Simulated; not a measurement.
# CdGe3, PBE with spin-orbit coupling: a self-consistent calculation at fixed positions

Program: an electronic-structure code (development build), plane waves with its own PAW datasets. The cell is a known structure type with other elements put in, then strained and with its atoms displaced. It was generated, and needn't be a real material.

## Input

Lengths are in Å, energies in eV and positions fractional. Keys for the starting density, mixing and convergence are left out.

```yaml
crystal:
  lattice:
    - [4.65677, 0.022732, 0.068627]
    - [0.022732, 4.515911, 0.046282]
    - [0.068627, 0.046282, 4.420576]
  atoms:
    - { symbol: Cd, position: [0.979977, 0.980881, 0.011994] }
    - { symbol: Ge, position: [0.983984, 0.474207, 0.52325] }
    - { symbol: Ge, position: [0.504639, 0.02666, 0.515482] }
    - { symbol: Ge, position: [0.512148, 0.508889, 0.005971] }
kpoints:
  mp_grid: { grid: [4, 4, 4], shift: [0.5, 0.5, 0.5] }
magnetization:
  noncollinear: true
  spin_orbit: true
scf:
  occupations: { method: fermi_dirac }
hamiltonian:
  pseudopotentials: { kind: paw_fr }
  xc: pbe
basis:
  ecutwfc: 420
```

## Result

- Free energy: -21141.1202 eV per cell, -5285.2800 eV per atom (its zero depends on the PAW datasets)
- Energy extrapolated to zero smearing: -21141.1003 eV per cell
- Valence electrons: 62
- k-points at the start of the run: 32
- Spin: spinor wavefunctions, with every site's spin moment under 0.01 μB

Electrons near each atom are the smooth valence density's integral over a sphere (radii in Å: Cd 1.40, Ge 1.40). The spheres may overlap, only waves up to 11 Å⁻¹ are summed, and the values aren't ionic charges.

| Atom | Electrons |
|---|---|
| Cd 1 | 18.66 |
| Ge 2 | 12.53 |
| Ge 3 | 12.53 |
| Ge 4 | 12.52 |

Long-wave Fourier components of the smooth valence density, as its integral over the cell times exp(-iG·r), in electrons:

| h k l | d, Å | Re | Im |
|---|---|---|---|
| 1 0 0 | 4.655 | 4.83 | 4.48 |
| 0 1 0 | 4.515 | 4.82 | -1.16 |
| 0 0 1 | 4.418 | 5.01 | 1.11 |
| 1 1 0 | 3.256 | 4.12 | 1.48 |
| 1 0 1 | 3.254 | 4.07 | 1.05 |
| 1 -1 0 | 3.226 | 4.18 | -0.89 |
| 0 1 1 | 3.191 | 4.41 | 4.31 |
| 1 0 -1 | 3.158 | 4.01 | 1.42 |
| 0 1 -1 | 3.126 | 3.29 | 6.52 |
| 1 1 1 | 2.667 | 38.4 | -0.96 |
| 1 -1 1 | 2.613 | 38.3 | -2.80 |
| 1 -1 -1 | 2.598 | 38.1 | 3.92 |
| 1 1 -1 | 2.578 | 36.7 | 5.56 |
| 2 0 0 | 2.328 | 34.8 | 2.65 |

This state isn't known to be the ground state.
